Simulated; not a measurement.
# C4O8N2F6H6Ga2, a composed functional: a self-consistent calculation at fixed positions

Program: an electronic-structure code (development build), plane waves with its own PAW datasets. The cell is a stack of two films. It was generated, and needn't be a real material.

## Input

Lengths are in Å, energies in eV and positions fractional. Keys for the starting density, mixing and convergence are left out.

```yaml
crystal:
  lattice:
    - [5.596047, -0.004438, -0.072094]
    - [0.004514, -5.646899, -0.044105]
    - [-0.136986, 0.082398, 10.450194]
  atoms:
    - { symbol: C, position: [0.95115, 0.68445, 0.138453] }
    - { symbol: C, position: [0.454798, 0.692657, 0.4069] }
    - { symbol: C, position: [0.963325, 0.193362, 0.406465] }
    - { symbol: C, position: [0.456218, 0.19193, 0.138739] }
    - { symbol: O, position: [0.072985, 0.797933, 0.192899] }
    - { symbol: O, position: [0.568445, 0.582935, 0.350138] }
    - { symbol: O, position: [0.849697, 0.081021, 0.469026] }
    - { symbol: O, position: [0.338654, 0.297387, 0.079573] }
    - { symbol: O, position: [0.848854, 0.587619, 0.07301] }
    - { symbol: O, position: [0.347905, 0.798983, 0.465445] }
    - { symbol: O, position: [0.063089, 0.297072, 0.348364] }
    - { symbol: O, position: [0.565593, 0.075075, 0.197744] }
    - { symbol: "N", position: [0.453416, 0.91882, 0.64614] }
    - { symbol: "N", position: [0.935097, 0.678937, 0.874799] }
    - { symbol: F, position: [0.423266, 0.865757, 0.925074] }
    - { symbol: F, position: [0.970886, 0.093669, 0.706986] }
    - { symbol: F, position: [0.193902, 0.519406, 0.680846] }
    - { symbol: F, position: [0.183731, 0.289268, 0.905428] }
    - { symbol: H, position: [0.41709, 0.906931, 0.741353] }
    - { symbol: H, position: [0.976259, 0.820607, 0.827666] }
    - { symbol: H, position: [0.98666, 0.667845, 0.966512] }
    - { symbol: H, position: [0.418756, 0.055498, 0.600244] }
    - { symbol: Ga, position: [0.43792, 0.624902, 0.568939] }
    - { symbol: Ga, position: [0.943781, 0.393522, 0.787801] }
    - { symbol: H, position: [0.632034, 0.963496, 0.660514] }
    - { symbol: H, position: [0.772483, 0.718596, 0.885647] }
    - { symbol: F, position: [0.700024, 0.482125, 0.675406] }
    - { symbol: F, position: [0.69892, 0.255779, 0.895] }
kpoints:
  mp_grid: { grid: [3, 3, 2], shift: [0.0, 0.0, 0.5] }
magnetization:
  spin_polarized: false
scf:
  occupations: { method: methfessel_paxton, width: 0.2211 }
  lower_state_search: "off"
hamiltonian:
  pseudopotentials: { kind: paw }
  xc: { exchange: rpw86, correlation: pbe }
basis:
  ecutwfc: 420
```

## Result

- Free energy: -18974.5365 eV per cell, -677.6620 eV per atom (its zero depends on the PAW datasets)
- Energy extrapolated to zero smearing: -18974.5257 eV per cell
- Valence electrons: 148
- k-points at the start of the run: 9
- Spin: not polarised

Electrons near each atom are the smooth valence density's integral over a sphere (radii in Å: C 1.06, O 0.95, N 1.02, F 0.96, H 0.66, Ga 1.40). The spheres may overlap, only waves up to 11 Å⁻¹ are summed, and the values aren't ionic charges.

| Atom | Electrons |
|---|---|
| C 1 | 7.28 |
| C 2 | 7.50 |
| C 3 | 7.02 |
| C 4 | 6.94 |
| O 5 | 6.21 |
| O 6 | 6.19 |
| O 7 | 6.10 |
| O 8 | 6.19 |
| O 9 | 6.35 |
| O 10 | 6.59 |
| O 11 | 6.31 |
| O 12 | 6.20 |
| N 13 | 5.72 |
| N 14 | 5.77 |
| F 15 | 6.51 |
| F 16 | 6.70 |
| F 17 | 6.72 |
| F 18 | 6.65 |
| H 19 | 0.91 |
| H 20 | 1.03 |
| H 21 | 1.05 |
| H 22 | 1.13 |
| Ga 23 | 14.43 |
| Ga 24 | 13.39 |
| H 25 | 0.92 |
| H 26 | 1.12 |
| F 27 | 6.73 |
| F 28 | 6.63 |

Long-wave Fourier components of the smooth valence density, as its integral over the cell times exp(-iG·r), in electrons:

| h k l | d, Å | Re | Im |
|---|---|---|---|
| 0 0 1 | 10.447 | -2.49 | 20.8 |
| 0 1 0 | 5.646 | -17.4 | -1.79 |
| 1 0 0 | 5.595 | 1.53 | -1.00 |
| 0 0 2 | 5.223 | -4.46 | -0.40 |
| 0 1 -1 | 5.000 | -5.24 | 0.30 |
| 1 0 -1 | 4.986 | 16.0 | -4.97 |
| 0 1 1 | 4.935 | 6.10 | -25.4 |
| 1 0 1 | 4.879 | 9.41 | 12.4 |
| 1 1 0 | 3.977 | 0.48 | -19.8 |
| 1 -1 0 | 3.972 | -14.3 | 16.1 |
| 1 0 -2 | 3.868 | -14.6 | -21.1 |
| 0 1 -2 | 3.865 | -7.67 | 9.61 |
| 0 1 2 | 3.805 | 16.2 | 12.9 |
| 1 0 2 | 3.769 | -25.5 | 5.50 |

This state isn't known to be the ground state.
